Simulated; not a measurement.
# K2Se2Al2O7, r2SCAN: a self-consistent calculation at fixed positions

Program: an electronic-structure code (development build), plane waves with its own PAW datasets. The cell is a known structure type with other elements put in, at an estimated volume. It was generated, and needn't be a real material.

## Input

Lengths are in Å, energies in eV and positions fractional. Keys for the starting density, mixing and convergence are left out.

```yaml
crystal:
  lattice:
    - [5.604601, 0.0, 0.0]
    - [-2.802301, 4.853729, 0.0]
    - [0.0, 0.0, 8.005152]
  atoms:
    - { symbol: K, position: [0.33333, 0.66667, 0.58969] }
    - { symbol: K, position: [0.66667, 0.33333, 0.41031] }
    - { symbol: Se, position: [0.33333, 0.66667, 0.15516] }
    - { symbol: Se, position: [0.66667, 0.33333, 0.84484] }
    - { symbol: Al, position: [0.0, 0.0, 0.21158] }
    - { symbol: Al, position: [0.0, 0.0, 0.78842] }
    - { symbol: O, position: [0.16874, 0.83126, 0.2895] }
    - { symbol: O, position: [0.16874, 0.33748, 0.2895] }
    - { symbol: O, position: [0.66252, 0.83126, 0.2895] }
    - { symbol: O, position: [0.83126, 0.16874, 0.7105] }
    - { symbol: O, position: [0.33748, 0.16874, 0.7105] }
    - { symbol: O, position: [0.83126, 0.66252, 0.7105] }
    - { symbol: O, position: [0.0, 0.0, 0.0] }
kpoints:
  mp_grid: { grid: [4, 4, 3], shift: [0.0, 0.0, 0.5] }
magnetization:
  spin_polarized: false
scf:
  occupations: { method: fermi_dirac }
  lower_state_search: "off"
hamiltonian:
  pseudopotentials: { kind: paw }
  xc: r2scan
basis:
  ecutwfc: 500
```

## Result

- Free energy: -19106.0702 eV per cell, -1469.6977 eV per atom (its zero depends on the PAW datasets)
- Energy extrapolated to zero smearing: -19105.9830 eV per cell
- Valence electrons: 98
- k-points at the start of the run: 9
- Spin: not polarised

Electrons near each atom are the smooth valence density's integral over a sphere (radii in Å: K 1.40, Se 1.40, Al 1.40, O 0.95). The spheres may overlap, only waves up to 11 Å⁻¹ are summed, and the values aren't ionic charges.

| Atom | Electrons |
|---|---|
| K 1 | 7.84 |
| K 2 | 7.84 |
| Se 3 | 15.19 |
| Se 4 | 15.19 |
| Al 5 | 4.68 |
| Al 6 | 4.68 |
| O 7 | 5.73 |
| O 8 | 5.73 |
| O 9 | 5.73 |
| O 10 | 5.73 |
| O 11 | 5.73 |
| O 12 | 5.73 |
| O 13 | 5.88 |

Long-wave Fourier components of the smooth valence density, as its integral over the cell times exp(-iG·r), in electrons:

| h k l | d, Å | Re | Im |
|---|---|---|---|
| 0 0 1 | 8.005 | 1.46 | 0.00 |
| 0 1 0 | 4.854 | -6.69 | 0.00 |
| 1 0 0 | 4.854 | -6.69 | 0.00 |
| 1 -1 0 | 4.854 | -6.69 | 0.00 |
| 0 1 1 | 4.150 | 24.2 | 0.00 |
| 0 1 -1 | 4.150 | -18.0 | 0.00 |
| 1 -1 1 | 4.150 | 24.2 | 0.00 |
| 1 -1 -1 | 4.150 | -18.0 | 0.00 |
| 1 0 1 | 4.150 | -18.0 | 0.00 |
| 1 0 -1 | 4.150 | 24.2 | 0.00 |
| 0 0 2 | 4.003 | -27.3 | 0.00 |
| 0 1 2 | 3.088 | 23.6 | 0.00 |
| 0 1 -2 | 3.088 | -19.9 | 0.00 |
| 1 0 2 | 3.088 | -19.9 | 0.00 |

This state isn't known to be the ground state.
